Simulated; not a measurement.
# CaF6Ti, PBE: a self-consistent calculation at fixed positions

Program: an electronic-structure code (development build), plane waves with its own PAW datasets. The cell is strained, with displaced atoms. It was generated, and needn't be a real material.

## Input

Lengths are in Å, energies in eV and positions fractional. Keys for the starting density, mixing and convergence are left out.

```yaml
crystal:
  lattice:
    - [2.94777, 1.700306, 4.813635]
    - [-2.950974, 1.703304, 4.814536]
    - [-2.946775, -5.109097, 0.002279]
  atoms:
    - { symbol: Ca, position: [0.00778, 0.493348, 0.505488] }
    - { symbol: F, position: [0.465995, 0.723214, 0.231124] }
    - { symbol: F, position: [0.950017, 0.231558, 0.715054] }
    - { symbol: F, position: [0.958527, 0.231245, 0.235358] }
    - { symbol: F, position: [0.534202, 0.279314, 0.766112] }
    - { symbol: F, position: [0.041628, 0.767344, 0.767829] }
    - { symbol: F, position: [0.035766, 0.77061, 0.274987] }
    - { symbol: Ti, position: [0.010209, 0.995935, 0.006127] }
kpoints:
  mp_grid: { grid: [4, 4, 4], shift: [0.0, 0.5, 0.5] }
magnetization:
  spin_polarized: false
scf:
  occupations: { method: fermi_dirac }
  lower_state_search: "off"
hamiltonian:
  pseudopotentials: { kind: paw }
  xc: pbe
basis:
  ecutwfc: 420
```

## Result

- Free energy: -9178.1360 eV per cell, -1147.2670 eV per atom (its zero depends on the PAW datasets)
- Energy extrapolated to zero smearing: -9178.1360 eV per cell
- Valence electrons: 64
- k-points at the start of the run: 32
- Spin: not polarised

Electrons near each atom are the smooth valence density's integral over a sphere (radii in Å: Ca 1.40, F 0.96, Ti 1.40). The spheres may overlap, only waves up to 11 Å⁻¹ are summed, and the values aren't ionic charges.

| Atom | Electrons |
|---|---|
| Ca 1 | 8.58 |
| F 2 | 6.70 |
| F 3 | 6.70 |
| F 4 | 6.70 |
| F 5 | 6.70 |
| F 6 | 6.70 |
| F 7 | 6.70 |
| Ti 8 | 11.44 |

Long-wave Fourier components of the smooth valence density, as its integral over the cell times exp(-iG·r), in electrons:

| h k l | d, Å | Re | Im |
|---|---|---|---|
| 0 0 1 | 4.819 | 1.96 | -0.14 |
| 0 1 0 | 4.818 | 2.44 | -0.09 |
| 1 1 0 | 4.815 | 16.4 | -0.10 |
| 1 0 -1 | 4.814 | 2.00 | -0.12 |
| 1 0 0 | 4.172 | 27.4 | -0.34 |
| 0 1 1 | 4.171 | 27.2 | 0.31 |
| 1 1 -1 | 4.170 | 27.3 | 0.07 |
| 0 1 -1 | 2.952 | 1.58 | 1.64 |
| 1 1 1 | 2.950 | 2.37 | -0.08 |
| 1 -1 -1 | 2.949 | 1.57 | -0.50 |
| 1 2 0 | 2.949 | 2.62 | -0.43 |
| 1 0 -2 | 2.949 | 1.63 | -0.01 |
| 2 1 -1 | 2.947 | 2.63 | -0.77 |
| 1 0 1 | 2.517 | -2.71 | -0.62 |

This state isn't known to be the ground state.
